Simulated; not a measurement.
# K4P6, a composed functional: a self-consistent calculation at fixed positions

Program: an electronic-structure code (development build), plane waves with its own PAW datasets. The cell is a known structure type with other elements put in, at an estimated volume. It was generated, and needn't be a real material.

## Input

Lengths are in Å, energies in eV and positions fractional. Keys for the starting density, mixing and convergence are left out.

```yaml
crystal:
  lattice:
    - [-4.767255, 0.0, 4.511969]
    - [4.767255, 0.0, 4.511969]
    - [0.0, 7.170484, 4.511969]
  atoms:
    - { symbol: K, position: [0.75, 0.25, 0.5] }
    - { symbol: K, position: [0.25, 0.75, 0.5] }
    - { symbol: P, position: [0.1246, 0.1246, 0.1424] }
    - { symbol: P, position: [0.267, 0.267, 0.8576] }
    - { symbol: P, position: [0.8754, 0.8754, 0.8576] }
    - { symbol: P, position: [0.733, 0.733, 0.1424] }
    - { symbol: P, position: [0.8565, 0.8565, 0.287] }
    - { symbol: P, position: [0.1435, 0.1435, 0.713] }
    - { symbol: K, position: [0.71227, 0.28773, 0.0] }
    - { symbol: K, position: [0.28773, 0.71227, 0.0] }
kpoints:
  mp_grid: { grid: [3, 3, 3], shift: [0.0, 0.0, 0.5] }
magnetization:
  spin_polarized: false
scf:
  occupations: { method: fermi_dirac }
  lower_state_search: "off"
hamiltonian:
  pseudopotentials: { kind: paw }
  xc: { exchange: r2scan, correlation: pbesol }
basis:
  ecutwfc: 500
```

## Result

- Free energy: -10758.4824 eV per cell, -1075.8482 eV per atom (its zero depends on the PAW datasets)
- Energy extrapolated to zero smearing: -10758.4823 eV per cell
- Valence electrons: 66
- k-points at the start of the run: 8
- Spin: not polarised

Electrons near each atom are the smooth valence density's integral over a sphere (radii in Å: K 1.40, P 1.39). The spheres may overlap, only waves up to 11 Å⁻¹ are summed, and the values aren't ionic charges.

| Atom | Electrons |
|---|---|
| K 1 | 7.81 |
| K 2 | 7.81 |
| P 3 | 5.01 |
| P 4 | 5.01 |
| P 5 | 5.01 |
| P 6 | 5.01 |
| P 7 | 4.99 |
| P 8 | 4.99 |
| K 9 | 7.83 |
| K 10 | 7.83 |

Long-wave Fourier components of the smooth valence density, as its integral over the cell times exp(-iG·r), in electrons:

| h k l | d, Å | Re | Im |
|---|---|---|---|
| 0 0 1 | 7.170 | 8.68 | 0.00 |
| 0 1 0 | 5.961 | 6.13 | 0.00 |
| 0 1 1 | 5.961 | 6.13 | 0.00 |
| 1 0 0 | 5.961 | 6.13 | 0.00 |
| 1 0 1 | 5.961 | 6.13 | 0.00 |
| 1 -1 0 | 4.767 | -5.32 | 0.00 |
| 1 1 1 | 4.512 | -3.90 | 0.00 |
| 1 -1 1 | 3.970 | 6.89 | 0.00 |
| 1 -1 -1 | 3.970 | 6.89 | 0.00 |
| 0 1 2 | 3.862 | -7.06 | 0.00 |
| 0 1 -1 | 3.862 | -7.06 | 0.00 |
| 1 0 2 | 3.862 | -7.06 | 0.00 |
| 1 0 -1 | 3.862 | -7.06 | 0.00 |
| 1 1 0 | 3.819 | 17.2 | 0.00 |

This state isn't known to be the ground state.
